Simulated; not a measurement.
# Au3PbCs, PBE0: a self-consistent calculation at fixed positions

Program: an electronic-structure code (development build), plane waves with its own PAW datasets. The cell is a known structure type with other elements put in, at an estimated volume. It was generated, and needn't be a real material.

## Input

Lengths are in Å, energies in eV and positions fractional. Keys for the starting density, mixing and convergence are left out.

```yaml
crystal:
  lattice:
    - [5.405036, 0.0, 0.0]
    - [0.0, 5.405036, 0.0]
    - [0.0, 0.0, 5.405036]
  atoms:
    - { symbol: Au, position: [0.0, 0.5, 0.5] }
    - { symbol: Au, position: [0.5, 0.0, 0.5] }
    - { symbol: Au, position: [0.5, 0.5, 0.0] }
    - { symbol: Pb, position: [0.5, 0.5, 0.5] }
    - { symbol: Cs, position: [0.0, 0.0, 0.0] }
kpoints:
  mp_grid: { grid: [2, 2, 2], shift: [0, 0, 0] }
magnetization:
  spin_polarized: false
scf:
  occupations: { method: fermi_dirac, width: 0.1097 }
hamiltonian:
  pseudopotentials: { kind: paw }
  xc: pbe0
basis:
  ecutwfc: 420
```

## Result

The hybrid ran on the mesh above. Its free energy and density were then corrected to a 4×4×4 mesh, by adding the change that a PBE run showed between the two meshes.

- Free energy: -57029.3188 eV per cell, -11405.8638 eV per atom (its zero depends on the PAW datasets)
- Valence electrons: 80
- k-points at the start of the run: 4
- Spin: not polarised

Electrons near each atom are the smooth valence density's integral over a sphere (radii in Å: Au 1.40, Pb 1.40, Cs 1.40). The spheres may overlap, only waves up to 11 Å⁻¹ are summed, and the values aren't ionic charges.

| Atom | Electrons |
|---|---|
| Au 1 | 17.80 |
| Au 2 | 17.80 |
| Au 3 | 17.80 |
| Pb 4 | 12.29 |
| Cs 5 | 6.68 |

Long-wave Fourier components of the smooth valence density, as its integral over the cell times exp(-iG·r), in electrons:

| h k l | d, Å | Re | Im |
|---|---|---|---|
| 0 0 1 | 5.405 | -21.4 | 0.00 |
| 0 1 0 | 5.405 | -21.4 | 0.00 |
| 1 0 0 | 5.405 | -21.4 | 0.00 |
| 0 1 1 | 3.822 | -0.35 | 0.00 |
| 0 1 -1 | 3.822 | -0.35 | 0.00 |
| 1 0 1 | 3.822 | -0.35 | 0.00 |
| 1 0 -1 | 3.822 | -0.35 | 0.00 |
| 1 1 0 | 3.822 | -0.35 | 0.00 |
| 1 -1 0 | 3.822 | -0.35 | 0.00 |
| 1 1 1 | 3.121 | 31.9 | 0.00 |
| 1 1 -1 | 3.121 | 31.9 | 0.00 |
| 1 -1 1 | 3.121 | 31.9 | 0.00 |
| 1 -1 -1 | 3.121 | 31.9 | 0.00 |
| 0 0 2 | 2.703 | 40.8 | 0.00 |

This state isn't known to be the ground state.
